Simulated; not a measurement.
# SnRhMn, a composed functional: a self-consistent calculation at fixed positions

Program: an electronic-structure code (development build), plane waves with its own PAW datasets. The cell is a known structure type with other elements put in, at an estimated volume. It was generated, and needn't be a real material.

## Input

Lengths are in Å, energies in eV and positions fractional. Keys for the starting density, mixing and convergence are left out.

```yaml
crystal:
  lattice:
    - [0.0, 3.079237, 3.079237]
    - [3.079237, 0.0, 3.079237]
    - [3.079237, 3.079237, 0.0]
  atoms:
    - { symbol: Sn, position: [0.0, 0.0, 0.0] }
    - { symbol: Rh, position: [0.25, 0.25, 0.25] }
    - { symbol: Mn, position: [0.5, 0.5, 0.5] }
kpoints:
  mp_grid: { grid: [5, 5, 5], shift: [0.0, 0.0, 0.0] }
magnetization:
  spin_polarized: false
scf:
  occupations: { method: fermi_dirac }
  lower_state_search: "off"
hamiltonian:
  pseudopotentials: { kind: paw }
  xc: { exchange: r2scan, correlation: pbesol }
basis:
  ecutwfc: 500
```

## Result

- Free energy: -16377.2589 eV per cell, -5459.0863 eV per atom (its zero depends on the PAW datasets)
- Energy extrapolated to zero smearing: -16377.1561 eV per cell
- Valence electrons: 46
- k-points at the start of the run: 10
- Spin: not polarised

Electrons near each atom are the smooth valence density's integral over a sphere (radii in Å: Sn 1.40, Rh 1.40, Mn 1.40). The spheres may overlap, only waves up to 11 Å⁻¹ are summed, and the values aren't ionic charges.

| Atom | Electrons |
|---|---|
| Sn 1 | 12.34 |
| Rh 2 | 16.41 |
| Mn 3 | 14.21 |

Long-wave Fourier components of the smooth valence density, as the integral over the cell of the density times exp(-iG·r), in electrons:

| h k l | d, Å | Re | Im |
|---|---|---|---|
| 0 1 0 | 3.556 | -2.10 | -12.2 |
| 1 0 0 | 3.556 | -2.10 | -12.2 |
| 1 1 1 | 3.556 | -2.10 | 12.2 |
| 0 0 1 | 3.556 | -2.10 | -12.2 |
| 0 1 1 | 3.079 | 7.88 | 0.00 |
| 1 0 1 | 3.079 | 7.88 | 0.00 |
| 1 1 0 | 3.079 | 7.88 | 0.00 |
| 1 1 2 | 2.177 | 21.5 | 0.00 |
| 1 -1 0 | 2.177 | 21.5 | 0.00 |
| 0 1 -1 | 2.177 | 21.5 | 0.00 |
| 1 0 -1 | 2.177 | 21.5 | 0.00 |
| 1 2 1 | 2.177 | 21.5 | 0.00 |
| 2 1 1 | 2.177 | 21.5 | 0.00 |
| 0 2 1 | 1.857 | -2.22 | 5.79 |

This state isn't known to be the ground state. Spin polarisation was switched off, and a magnetic state may lie much lower.
